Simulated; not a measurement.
# Ni7Ca3Ir2, r2SCAN with spin-orbit coupling: a self-consistent calculation at fixed positions

Program: an electronic-structure code (development build), plane waves with its own PAW datasets. The cell is a known structure type with other elements put in, at an estimated volume. It was generated, and needn't be a real material.

## Input

Lengths are in Å, energies in eV and positions fractional. Keys for the starting density, mixing and convergence are left out.

```yaml
crystal:
  lattice:
    - [5.382797, 0.0, 0.0]
    - [-2.691398, 4.661646, 0.0]
    - [-2.691398, 1.553882, 7.457141]
  atoms:
    - { symbol: Ni, position: [0.0, 0.0, 0.0] }
    - { symbol: Ca, position: [0.5, 0.5, 0.5] }
    - { symbol: Ni, position: [0.93894, 0.06106, 0.30558] }
    - { symbol: Ni, position: [0.93894, 0.5723, 0.30558] }
    - { symbol: Ni, position: [0.4277, 0.06106, 0.30558] }
    - { symbol: Ni, position: [0.06106, 0.93894, 0.69442] }
    - { symbol: Ni, position: [0.5723, 0.93894, 0.69442] }
    - { symbol: Ni, position: [0.06106, 0.4277, 0.69442] }
    - { symbol: Ir, position: [0.169, 0.831, 0.507] }
    - { symbol: Ir, position: [0.831, 0.169, 0.493] }
    - { symbol: Ca, position: [0.3551, 0.6449, 0.0653] }
    - { symbol: Ca, position: [0.6449, 0.3551, 0.9347] }
kpoints:
  mp_grid: { grid: [4, 4, 3], shift: [0.5, 0.5, 0.0] }
magnetization:
  noncollinear: true
  spin_orbit: true
scf:
  occupations: { method: fermi_dirac, width: 0.0149 }
hamiltonian:
  pseudopotentials: { kind: paw_fr }
  xc: r2scan
basis:
  ecutwfc: 500
```

## Result

- Free energy: -70210.5636 eV per cell, -5850.8803 eV per atom (its zero depends on the PAW datasets)
- Energy extrapolated to zero smearing: -70210.5570 eV per cell
- Valence electrons: 190
- k-points at the start of the run: 16
- Spin: spinor wavefunctions, with every site's spin moment under 0.01 μB

Electrons near each atom are the smooth valence density's integral over a sphere (radii in Å: Ni 1.38, Ca 1.40, Ir 1.40). The spheres may overlap, only waves up to 11 Å⁻¹ are summed, and the values aren't ionic charges.

| Atom | Electrons |
|---|---|
| Ni 1 | 17.41 |
| Ca 2 | 8.73 |
| Ni 3 | 18.52 |
| Ni 4 | 18.52 |
| Ni 5 | 18.52 |
| Ni 6 | 18.52 |
| Ni 7 | 18.52 |
| Ni 8 | 18.52 |
| Ir 9 | 17.39 |
| Ir 10 | 17.39 |
| Ca 11 | 8.51 |
| Ca 12 | 8.51 |

Long-wave Fourier components of the smooth valence density, as its integral over the cell times exp(-iG·r), in electrons:

| h k l | d, Å | Re | Im |
|---|---|---|---|
| 0 0 1 | 7.457 | -41.6 | 0.00 |
| 1 0 0 | 4.564 | 42.6 | 0.00 |
| 0 1 0 | 4.564 | 42.6 | 0.00 |
| 1 -1 -1 | 4.564 | 42.6 | 0.00 |
| 1 0 -1 | 4.303 | -13.5 | 0.00 |
| 1 -1 0 | 4.303 | -13.6 | 0.00 |
| 0 1 1 | 4.303 | -13.5 | 0.00 |
| 0 0 2 | 3.729 | -14.4 | 0.00 |
| 1 0 1 | 3.581 | -1.38 | 0.00 |
| 0 1 -1 | 3.581 | -1.38 | 0.00 |
| 1 -1 -2 | 3.581 | -1.38 | 0.00 |
| 1 0 -2 | 3.228 | 7.02 | 0.00 |
| 0 1 2 | 3.228 | 7.02 | 0.00 |
| 1 -1 1 | 3.228 | 7.02 | 0.00 |

A later search on this cell and these settings reached a state 8.4 meV per atom lower, so the state above isn't the ground state.
